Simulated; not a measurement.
# Te4B4, a composed functional: a self-consistent calculation at fixed positions

Program: an electronic-structure code (development build), plane waves with its own PAW datasets. The cell is a known structure type with other elements put in, at an estimated volume. It was generated, and needn't be a real material.

## Input

Lengths are in Å, energies in eV and positions fractional. Keys for the starting density, mixing and convergence are left out.

```yaml
crystal:
  lattice:
    - [5.202477, 0.0, 0.0]
    - [0.0, 5.202477, 0.0]
    - [0.0, 0.0, 5.202477]
  atoms:
    - { symbol: Te, position: [0.136, 0.136, 0.136] }
    - { symbol: Te, position: [0.364, 0.864, 0.636] }
    - { symbol: Te, position: [0.636, 0.364, 0.864] }
    - { symbol: Te, position: [0.864, 0.636, 0.364] }
    - { symbol: B, position: [0.846, 0.846, 0.846] }
    - { symbol: B, position: [0.654, 0.154, 0.346] }
    - { symbol: B, position: [0.346, 0.654, 0.154] }
    - { symbol: B, position: [0.154, 0.346, 0.654] }
kpoints:
  mp_grid: { grid: [2, 2, 2], shift: [0, 0, 0] }
magnetization:
  spin_polarized: false
scf:
  occupations: { method: fermi_dirac, width: 0.0256 }
hamiltonian:
  pseudopotentials: { kind: paw }
  xc:
    exchange: pbe
    correlation: pbe
    exx: { coeff: 0.465, omega: 0.141 }
basis:
  ecutwfc: 420
```

## Result

The hybrid ran on the mesh above. Its free energy and density were then corrected to a 4×4×4 mesh, by adding the change that a PBE run showed between the two meshes.

- Free energy: -28560.6765 eV per cell, -3570.0846 eV per atom (its zero depends on the PAW datasets)
- Valence electrons: 76
- k-points at the start of the run: 4
- Spin: not polarised

Electrons near each atom are the smooth valence density's integral over a sphere (radii in Å: Te 1.40, B 1.15). The spheres may overlap, only waves up to 11 Å⁻¹ are summed, and the values aren't ionic charges.

| Atom | Electrons |
|---|---|
| Te 1 | 14.02 |
| Te 2 | 14.02 |
| Te 3 | 14.02 |
| Te 4 | 14.02 |
| B 5 | 2.17 |
| B 6 | 2.17 |
| B 7 | 2.17 |
| B 8 | 2.17 |

Long-wave Fourier components of the smooth valence density, as its integral over the cell times exp(-iG·r), in electrons:

| h k l | d, Å | Re | Im |
|---|---|---|---|
| 0 1 1 | 3.679 | 0.00 | -18.4 |
| 0 1 -1 | 3.679 | 0.00 | -18.4 |
| 1 0 1 | 3.679 | 0.00 | -18.4 |
| 1 0 -1 | 3.679 | 0.00 | 18.4 |
| 1 1 0 | 3.679 | 0.00 | -18.4 |
| 1 -1 0 | 3.679 | 0.00 | -18.4 |
| 1 1 1 | 3.004 | 11.4 | 13.3 |
| 1 1 -1 | 3.004 | 11.4 | -13.3 |
| 1 -1 1 | 3.004 | 11.4 | -13.3 |
| 1 -1 -1 | 3.004 | 11.4 | 13.3 |
| 0 0 2 | 2.601 | -5.71 | 0.00 |
| 0 2 0 | 2.601 | -5.71 | 0.00 |
| 2 0 0 | 2.601 | -5.71 | 0.00 |
| 0 1 2 | 2.327 | 0.00 | -17.4 |

This state isn't known to be the ground state.
